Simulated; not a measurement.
# Mn2Co4O8, PBE +U: a self-consistent calculation at fixed positions

Program: an electronic-structure code (development build), plane waves with its own PAW datasets. The cell is a known structure type with other elements put in, at an estimated volume. It was generated, and needn't be a real material.

## Input

Lengths are in Å, energies in eV and positions fractional. Keys for the starting density, mixing and convergence are left out.

```yaml
crystal:
  lattice:
    - [0.0, 4.03637119, 4.03637119]
    - [4.03637119, 0.0, 4.03637119]
    - [4.03637119, 4.03637119, 0.0]
  atoms:
    - { symbol: Mn, position: [0.375, 0.375, 0.375] }
    - { symbol: Mn, position: [0.625, 0.625, 0.625] }
    - { symbol: Co, position: [0.0, 0.0, 0.0] }
    - { symbol: Co, position: [0.5, 0.0, 0.0] }
    - { symbol: Co, position: [0.0, 0.0, 0.5] }
    - { symbol: Co, position: [0.0, 0.5, 0.0] }
    - { symbol: O, position: [0.23872, 0.23872, 0.23872] }
    - { symbol: O, position: [0.21615, 0.76128, 0.76128] }
    - { symbol: O, position: [0.23872, 0.23872, 0.78386] }
    - { symbol: O, position: [0.76128, 0.21615, 0.76128] }
    - { symbol: O, position: [0.78386, 0.23872, 0.23872] }
    - { symbol: O, position: [0.76128, 0.76128, 0.76128] }
    - { symbol: O, position: [0.23872, 0.78386, 0.23872] }
    - { symbol: O, position: [0.76128, 0.76128, 0.21615] }
kpoints:
  mp_grid: { grid: [4, 4, 4], shift: [0.0, 0.0, 0.0] }
magnetization:
  spin_polarized: true
scf:
  occupations: { method: fermi_dirac }
hamiltonian:
  pseudopotentials: { kind: paw }
  xc: pbe
  hubbard:
    projectors: all-electron-ortho-atomic
    sites: [{ species: Co, l: d, u: 5.75, j: 0.92 }]
basis:
  ecutwfc: 420
```

## Result

- Free energy: -32829.4500 eV per cell, -2344.9607 eV per atom (its zero depends on the PAW datasets)
- Energy extrapolated to zero smearing: -32829.4400 eV per cell
- Valence electrons: 146
- k-points at the start of the run: 36 (the crystal's symmetry wasn't imposed)
- Spin: collinear
- Total spin moment of the cell: about 10.0 μB

Electrons near each atom are the smooth valence density's integral over a sphere (radii in Å: Mn 1.40, Co 1.39, O 0.95). The spheres may overlap, only waves up to 11 Å⁻¹ are summed, and the values aren't ionic charges. The spin moments are the program's own, from other spheres that don't overlap.

| Atom | Electrons | Spin moment, μB |
|---|---|---|
| Mn 1 | 15.05 | 3.39 |
| Mn 2 | 15.05 | 3.39 |
| Co 3 | 17.65 | 0.45 |
| Co 4 | 17.65 | 0.45 |
| Co 5 | 17.65 | 0.45 |
| Co 6 | 17.65 | 0.45 |
| O 7 | 5.78 | -0.05 |
| O 8 | 5.78 | -0.05 |
| O 9 | 5.78 | -0.05 |
| O 10 | 5.78 | -0.05 |
| O 11 | 5.78 | -0.05 |
| O 12 | 5.78 | -0.05 |
| O 13 | 5.78 | -0.05 |
| O 14 | 5.78 | -0.05 |

Long-wave Fourier components of the smooth valence density, as its integral over the cell times exp(-iG·r), in electrons:

| h k l | d, Å | Re | Im |
|---|---|---|---|
| 0 0 1 | 4.661 | 16.2 | 0.00 |
| 0 1 0 | 4.661 | 16.2 | 0.00 |
| 1 0 0 | 4.661 | 16.2 | 0.00 |
| 1 1 1 | 4.661 | -16.2 | 0.00 |
| 0 1 -1 | 2.854 | 20.7 | 0.00 |
| 1 0 -1 | 2.854 | 20.7 | 0.00 |
| 1 1 2 | 2.854 | -20.7 | 0.00 |
| 1 2 1 | 2.854 | -20.7 | 0.00 |
| 1 -1 0 | 2.854 | 20.7 | 0.00 |
| 2 1 1 | 2.854 | -20.7 | 0.00 |
| 1 1 -1 | 2.434 | -33.8 | 0.00 |
| 1 2 0 | 2.434 | 33.8 | 0.00 |
| 2 1 0 | 2.434 | 33.8 | 0.00 |
| 2 2 1 | 2.434 | 33.8 | 0.00 |

This state isn't known to be the ground state.
